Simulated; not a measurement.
# Ba8P8Ag8, a composed functional: a self-consistent calculation at fixed positions

Program: an electronic-structure code (development build), plane waves with its own PAW datasets. The cell is disordered. It was generated, and needn't be a real material.

## Input

Lengths are in Å, energies in eV and positions fractional. Keys for the starting density, mixing and convergence are left out.

```yaml
crystal:
  lattice:
    - [7.82965, -0.263711, 3.062741]
    - [-0.510218, 8.727527, -0.919918]
    - [0.505725, 0.583412, 10.285199]
  atoms:
    - { symbol: Ba, position: [0.252576, 0.693791, 0.389935] }
    - { symbol: Ba, position: [0.902521, 0.07508, 0.646623] }
    - { symbol: Ba, position: [0.194937, 0.822161, 0.822851] }
    - { symbol: Ba, position: [0.648435, 0.895785, 0.397134] }
    - { symbol: Ba, position: [0.245469, 0.978026, 0.141064] }
    - { symbol: Ba, position: [0.354479, 0.163298, 0.603998] }
    - { symbol: Ba, position: [0.037384, 0.428034, 0.797596] }
    - { symbol: Ba, position: [0.80005, 0.66994, 0.669036] }
    - { symbol: P, position: [0.214973, 0.239371, 0.967845] }
    - { symbol: P, position: [0.705374, 0.135711, 0.099656] }
    - { symbol: P, position: [0.324598, 0.370591, 0.395226] }
    - { symbol: P, position: [0.886156, 0.915964, 0.086241] }
    - { symbol: P, position: [0.767626, 0.577113, 0.227722] }
    - { symbol: P, position: [0.930232, 0.703649, 0.346091] }
    - { symbol: P, position: [0.750181, 0.314241, 0.265111] }
    - { symbol: P, position: [0.986584, 0.106159, 0.909304] }
    - { symbol: Ag, position: [0.433823, 0.44873, 0.793056] }
    - { symbol: Ag, position: [0.615455, 0.315673, 0.935068] }
    - { symbol: Ag, position: [0.07793, 0.467556, 0.203262] }
    - { symbol: Ag, position: [0.635234, 0.917916, 0.941376] }
    - { symbol: Ag, position: [0.761656, 0.660601, 0.996665] }
    - { symbol: Ag, position: [0.729243, 0.334854, 0.562071] }
    - { symbol: Ag, position: [0.956431, 0.177827, 0.335097] }
    - { symbol: Ag, position: [0.535356, 0.535562, 0.495783] }
kpoints:
  mp_grid: { grid: [3, 2, 2], shift: [0.0, 0.5, 0.5] }
magnetization:
  spin_polarized: false
scf:
  occupations: { method: fermi_dirac, width: 0.0405 }
  lower_state_search: "off"
hamiltonian:
  pseudopotentials: { kind: paw }
  xc: { exchange: { rpw86: 0.71, b88: 0.29 }, correlation: lyp }
basis:
  ecutwfc: 420
```

## Result

- Free energy: -115067.1430 eV per cell, -4794.4643 eV per atom (its zero depends on the PAW datasets)
- Energy extrapolated to zero smearing: -115067.1036 eV per cell
- Valence electrons: 272
- k-points at the start of the run: 6
- Spin: not polarised

Electrons near each atom are the smooth valence density's integral over a sphere (radii in Å: Ba 1.40, P 1.39, Ag 1.40). The spheres may overlap, only waves up to 11 Å⁻¹ are summed, and the values aren't ionic charges.

| Atom | Electrons |
|---|---|
| Ba 1 | 7.44 |
| Ba 2 | 7.44 |
| Ba 3 | 7.42 |
| Ba 4 | 7.46 |
| Ba 5 | 7.40 |
| Ba 6 | 7.46 |
| Ba 7 | 7.44 |
| Ba 8 | 7.45 |
| P 9 | 4.39 |
| P 10 | 4.45 |
| P 11 | 4.26 |
| P 12 | 4.52 |
| P 13 | 4.55 |
| P 14 | 4.61 |
| P 15 | 4.47 |
| P 16 | 4.69 |
| Ag 17 | 18.07 |
| Ag 18 | 17.95 |
| Ag 19 | 17.99 |
| Ag 20 | 18.10 |
| Ag 21 | 18.10 |
| Ag 22 | 18.11 |
| Ag 23 | 18.12 |
| Ag 24 | 18.10 |

Long-wave Fourier components of the smooth valence density, as the integral over the cell of the density times exp(-iG·r), in electrons:

| h k l | d, Å | Re | Im |
|---|---|---|---|
| 0 0 1 | 9.421 | 9.26 | 6.34 |
| 0 1 0 | 8.724 | -38.1 | -24.2 |
| 1 0 0 | 7.635 | -6.89 | 49.7 |
| 1 0 1 | 7.629 | -5.55 | -30.2 |
| 0 1 -1 | 6.404 | 12.7 | 22.0 |
| 0 1 1 | 6.398 | 21.1 | 7.90 |
| 1 -1 0 | 6.095 | 18.2 | 3.22 |
| 1 -1 1 | 6.094 | 22.7 | 14.7 |
| 1 1 0 | 5.450 | 17.1 | -4.46 |
| 1 1 1 | 5.446 | -56.2 | 34.5 |
| 1 0 -1 | 5.021 | 6.37 | 46.7 |
| 1 0 2 | 5.016 | -46.6 | 33.8 |
| 0 0 2 | 4.711 | 21.2 | 27.9 |
| 1 -1 -1 | 4.497 | -24.1 | -27.6 |

This state isn't known to be the ground state.
